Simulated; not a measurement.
# Ba4As4Zn2, PBE: a self-consistent calculation at fixed positions

Program: an electronic-structure code (development build), plane waves with its own PAW datasets. The cell is strained, with displaced atoms. It was generated, and needn't be a real material.

## Input

Lengths are in Å, energies in eV and positions fractional. Keys for the starting density, mixing and convergence are left out.

```yaml
crystal:
  lattice:
    - [0.065292, 0.095505, 6.12354]
    - [6.665962, -3.380352, 3.078432]
    - [6.54692, 3.275642, -2.944683]
  atoms:
    - { symbol: Ba, position: [0.295073, 0.059925, 0.660948] }
    - { symbol: Ba, position: [0.681299, 0.952576, 0.327386] }
    - { symbol: Ba, position: [0.222325, 0.65302, 0.070207] }
    - { symbol: Ba, position: [0.825816, 0.326759, 0.950855] }
    - { symbol: As, position: [0.319848, 0.799564, 0.411601] }
    - { symbol: As, position: [0.704248, 0.191031, 0.604107] }
    - { symbol: As, position: [0.184134, 0.405646, 0.804349] }
    - { symbol: As, position: [0.823, 0.575301, 0.226669] }
    - { symbol: Zn, position: [0.249584, 0.502836, 0.499759] }
    - { symbol: Zn, position: [0.753635, 0.518794, 0.492328] }
kpoints:
  mp_grid: { grid: [4, 3, 3], shift: [0.0, 0.0, 0.5] }
magnetization:
  spin_polarized: false
scf:
  occupations: { method: fermi_dirac }
  lower_state_search: "off"
hamiltonian:
  pseudopotentials: { kind: paw }
  xc: pbe
basis:
  ecutwfc: 420
```

## Result

- Free energy: -49868.8335 eV per cell, -4986.8834 eV per atom (its zero depends on the PAW datasets)
- Energy extrapolated to zero smearing: -49868.8196 eV per cell
- Valence electrons: 124
- k-points at the start of the run: 19
- Spin: not polarised

Electrons near each atom are the smooth valence density's integral over a sphere (radii in Å: Ba 1.40, As 1.40, Zn 1.40). The spheres may overlap, only waves up to 11 Å⁻¹ are summed, and the values aren't ionic charges.

| Atom | Electrons |
|---|---|
| Ba 1 | 7.43 |
| Ba 2 | 7.43 |
| Ba 3 | 7.43 |
| Ba 4 | 7.43 |
| As 5 | 14.26 |
| As 6 | 14.19 |
| As 7 | 14.27 |
| As 8 | 14.38 |
| Zn 9 | 11.60 |
| Zn 10 | 11.82 |

Long-wave Fourier components of the smooth valence density, as the integral over the cell of the density times exp(-iG·r), in electrons:

| h k l | d, Å | Re | Im |
|---|---|---|---|
| 0 1 1 | 6.605 | 31.6 | -1.36 |
| 0 1 0 | 6.050 | -29.5 | -0.72 |
| 0 0 1 | 5.970 | -31.0 | -1.21 |
| 1 1 0 | 5.599 | -2.98 | -2.76 |
| 1 0 -1 | 5.509 | 0.64 | -3.21 |
| 1 0 0 | 4.604 | 1.59 | -0.46 |
| 1 1 -1 | 4.466 | 3.57 | 0.91 |
| 1 1 1 | 3.786 | -21.6 | 2.56 |
| 1 -1 -1 | 3.769 | 23.7 | 0.06 |
| 1 2 0 | 3.745 | 27.3 | 1.85 |
| 0 2 1 | 3.716 | -17.9 | 1.43 |
| 0 1 2 | 3.660 | -18.3 | -1.96 |
| 1 0 -2 | 3.655 | -22.2 | -3.90 |
| 1 2 1 | 3.611 | -4.19 | 1.80 |

This state isn't known to be the ground state.
